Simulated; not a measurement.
# V2F6K2, r2SCAN: a self-consistent calculation at fixed positions

Program: an electronic-structure code (development build), plane waves with its own PAW datasets. The cell is a slab in vacuum. It was generated, and needn't be a real material.

## Input

Lengths are in Å, energies in eV and positions fractional. Keys for the starting density, mixing and convergence are left out.

```yaml
crystal:
  lattice:
    - [4.049138, 0.0, 0.0]
    - [0.183781, 4.169533, 0.0]
    - [0.0, 0.0, 19.334777]
  atoms:
    - { symbol: V, position: [0.507757, 0.492165, 0.048537], spin: 2.0 }
    - { symbol: V, position: [0.487631, 0.486984, 0.258733], spin: -2.0 }
    - { symbol: F, position: [0.993425, 0.496912, 0.053368] }
    - { symbol: F, position: [0.016606, 0.509053, 0.266039] }
    - { symbol: F, position: [0.505247, 0.009705, 0.052648] }
    - { symbol: F, position: [0.506032, 0.987068, 0.259082] }
    - { symbol: F, position: [0.506043, 0.488312, 0.155137] }
    - { symbol: F, position: [0.515636, 0.4636, 0.366959] }
    - { symbol: K, position: [0.997181, 0.984193, 0.157125] }
    - { symbol: K, position: [0.984616, 0.992299, 0.363742] }
kpoints:
  mp_grid: { grid: [5, 4, 1], shift: [0.0, 0.5, 0.0] }
magnetization:
  spin_polarized: true
scf:
  occupations: { method: cold, width: 0.0132 }
hamiltonian:
  pseudopotentials: { kind: paw }
  xc: r2scan
basis:
  ecutwfc: 500
```

## Result

- Free energy: -13789.5202 eV per cell, -1378.9520 eV per atom (its zero depends on the PAW datasets)
- Energy extrapolated to zero smearing: -13789.5202 eV per cell
- Valence electrons: 86
- k-points at the start of the run: 10
- Spin: collinear
- Total spin moment of the cell: about 0.0 μB

Electrons near each atom are the smooth valence density's integral over a sphere (radii in Å: V 1.40, F 0.96, K 1.40). The spheres may overlap, only waves up to 11 Å⁻¹ are summed, and the values aren't ionic charges. The spin moments are the program's own, from other spheres that don't overlap.

| Atom | Electrons | Spin moment, μB |
|---|---|---|
| V 1 | 12.21 | 2.17 |
| V 2 | 12.50 | -2.10 |
| F 3 | 6.77 | 0.04 |
| F 4 | 6.79 | -0.04 |
| F 5 | 6.75 | 0.03 |
| F 6 | 6.76 | -0.03 |
| F 7 | 6.78 | -0.01 |
| F 8 | 6.72 | -0.01 |
| K 9 | 7.83 | 0.00 |
| K 10 | 7.82 | 0.00 |

Long-wave Fourier components of the smooth valence density, as its integral over the cell times exp(-iG·r), in electrons:

| h k l | d, Å | Re | Im |
|---|---|---|---|
| 0 0 1 | 19.335 | 21.9 | -60.1 |
| 0 0 2 | 9.667 | -12.6 | -11.0 |
| 0 0 3 | 6.445 | 17.2 | -7.10 |
| 0 0 4 | 4.834 | 6.78 | -22.8 |
| 0 1 0 | 4.170 | -19.6 | -1.91 |
| 0 1 1 | 4.076 | -9.39 | 12.5 |
| 0 1 -1 | 4.076 | -7.49 | -12.7 |
| 1 0 0 | 4.045 | -19.6 | 1.32 |
| 1 0 1 | 3.959 | -8.47 | 13.0 |
| 1 0 -1 | 3.959 | -9.12 | -12.3 |
| 0 0 5 | 3.867 | 0.09 | -19.6 |
| 0 1 2 | 3.829 | 1.95 | 3.25 |
| 0 1 -2 | 3.829 | 0.69 | -4.86 |
| 1 0 2 | 3.732 | 1.34 | 6.39 |

This state isn't known to be the ground state.
